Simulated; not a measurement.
# P4Mg2Pb2, r2SCAN: a self-consistent calculation at fixed positions

Program: an electronic-structure code (development build), plane waves with its own PAW datasets. The cell is a known structure type with other elements put in, then strained and with its atoms displaced. It was generated, and needn't be a real material.

## Input

Lengths are in Å, energies in eV and positions fractional. Keys for the starting density, mixing and convergence are left out.

```yaml
crystal:
  lattice:
    - [4.751111, 0.00495, 0.068595]
    - [-2.371268, 3.992146, -0.084336]
    - [0.136532, -0.115005, 9.773787]
  atoms:
    - { symbol: P, position: [0.335626, 0.660517, 0.578922] }
    - { symbol: P, position: [0.672907, 0.328953, 0.081323] }
    - { symbol: P, position: [0.324474, 0.651183, 0.919261] }
    - { symbol: P, position: [0.672819, 0.345465, 0.418796] }
    - { symbol: Mg, position: [0.001651, 0.000403, 0.244594] }
    - { symbol: Mg, position: [0.010487, 0.004473, 0.751382] }
    - { symbol: Pb, position: [0.336008, 0.672475, 0.25248] }
    - { symbol: Pb, position: [0.66986, 0.340434, 0.751027] }
kpoints:
  mp_grid: { grid: [5, 5, 2], shift: [0.5, 0.0, 0.5] }
magnetization:
  spin_polarized: false
scf:
  occupations: { method: fermi_dirac }
  lower_state_search: "off"
hamiltonian:
  pseudopotentials: { kind: paw }
  xc: r2scan
basis:
  ecutwfc: 500
```

## Result

- Free energy: -30725.1892 eV per cell, -3840.6487 eV per atom (its zero depends on the PAW datasets)
- Energy extrapolated to zero smearing: -30725.0772 eV per cell
- Valence electrons: 68
- k-points at the start of the run: 25
- Spin: not polarised

Electrons near each atom are the smooth valence density's integral over a sphere (radii in Å: P 1.39, Mg 1.40, Pb 1.40). The spheres may overlap, only waves up to 11 Å⁻¹ are summed, and the values aren't ionic charges.

| Atom | Electrons |
|---|---|
| P 1 | 4.03 |
| P 2 | 4.04 |
| P 3 | 4.03 |
| P 4 | 4.03 |
| Mg 5 | 8.92 |
| Mg 6 | 8.93 |
| Pb 7 | 12.09 |
| Pb 8 | 12.09 |

Long-wave Fourier components of the smooth valence density, as its integral over the cell times exp(-iG·r), in electrons:

| h k l | d, Å | Re | Im |
|---|---|---|---|
| 0 0 1 | 9.769 | 0.26 | -0.06 |
| 0 0 2 | 4.884 | -30.9 | 0.08 |
| 1 0 0 | 4.087 | 0.78 | -0.38 |
| 1 -1 0 | 4.078 | 0.69 | -0.40 |
| 0 1 0 | 3.994 | 0.12 | 0.02 |
| 1 -1 1 | 3.813 | 11.9 | 0.43 |
| 1 0 1 | 3.787 | -10.4 | 0.36 |
| 1 0 -1 | 3.754 | 11.4 | -0.16 |
| 0 1 -1 | 3.729 | -11.2 | 0.32 |
| 1 -1 -1 | 3.715 | -11.4 | -0.58 |
| 0 1 1 | 3.666 | 12.0 | -1.08 |
| 0 0 3 | 3.256 | -0.80 | -0.05 |
| 1 -1 2 | 3.189 | -8.51 | 0.22 |
| 1 0 2 | 3.153 | -8.16 | -0.07 |

This state isn't known to be the ground state.
